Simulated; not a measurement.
# Ce2S2, PBE: a self-consistent calculation at fixed positions

Program: an electronic-structure code (development build), plane waves with its own PAW datasets. The cell is a known structure type with other elements put in, at an estimated volume, with no exact symmetry. It was generated, and needn't be a real material.

## Input

Lengths are in Å, energies in eV and positions fractional. Keys for the starting density, mixing and convergence are left out.

```yaml
crystal:
  lattice:
    - [-0.015334, 2.821803, 2.769797]
    - [2.855741, -0.003751, 2.758214]
    - [5.6859, 5.594858, 0.01808]
  atoms:
    - { symbol: Ce, position: [0.970274, 0.148402, 0.474816], spin: 0.85, spin_axis: [0.58136, -0.37248, -0.72338] }
    - { symbol: S, position: [0.53667, 0.501544, 0.2411025] }
    - { symbol: Ce, position: [0.970274, 0.148402, 0.974816], spin: 0.85, spin_axis: [-0.41245, -0.366, -0.83422] }
    - { symbol: S, position: [0.53667, 0.501544, 0.7411025] }
kpoints:
  mp_grid: { grid: [6, 6, 3], shift: [0.5, 0.0, 0.5] }
magnetization:
  noncollinear: true
  spin_orbit: false
scf:
  occupations: { method: fermi_dirac }
hamiltonian:
  pseudopotentials: { kind: paw }
  xc: pbe
basis:
  ecutwfc: 420
```

## Result

The moments were held by a constraint that the input above leaves out: spin_locking {"lock_directions": true}.

- Free energy: -14961.8576 eV per cell, -3740.4644 eV per atom (its zero depends on the PAW datasets)
- Energy extrapolated to zero smearing: -14961.7026 eV per cell
- Valence electrons: 36
- k-points at the start of the run: 54
- Spin: spinor wavefunctions
- Total spin moment of the cell: about (0.0, 0.0, -0.1) μB

Electrons near each atom are the smooth valence density's integral over a sphere (radii in Å: Ce 1.40, S 1.32). The spheres may overlap, only waves up to 11 Å⁻¹ are summed, and the values aren't ionic charges. The spin moments are the program's own, under a smooth weight round each atom that overlaps its neighbours', so an atom can show some of a neighbour's spin and they needn't add up to the total.

| Atom | Electrons | Spin moment (x, y, z), μB |
|---|---|---|
| Ce 1 | 9.55 | 0.02, -0.01, -0.03 |
| S 2 | 5.63 | 0.00, 0.00, 0.00 |
| Ce 3 | 9.55 | -0.02, -0.01, -0.03 |
| S 4 | 5.63 | 0.00, 0.00, 0.00 |

Long-wave Fourier components of the smooth valence density, as its integral over the cell times exp(-iG·r), in electrons:

| h k l | d, Å | Re | Im |
|---|---|---|---|
| 1 0 0 | 3.263 | 4.39 | 3.40 |
| 0 1 0 | 3.244 | 0.15 | -8.42 |
| 1 1 2 | 3.240 | 3.45 | -3.59 |
| 0 0 2 | 3.225 | 3.84 | 2.57 |
| 0 1 2 | 2.857 | 11.7 | -4.35 |
| 1 0 2 | 2.811 | 11.8 | 3.35 |
| 1 1 0 | 2.759 | 10.1 | -6.37 |
| 1 -1 0 | 2.014 | 3.06 | 2.39 |
| 1 1 4 | 1.994 | 4.54 | -0.36 |
| 1 0 -2 | 1.986 | 4.36 | -0.90 |
| 1 2 2 | 1.984 | 2.21 | -3.03 |
| 2 1 2 | 1.977 | 4.21 | -1.23 |
| 0 1 -2 | 1.962 | 2.40 | -2.77 |
| 1 -1 -2 | 1.721 | 0.29 | 0.99 |

An open f shell has many self-consistent states, and a run often ends in a higher one.
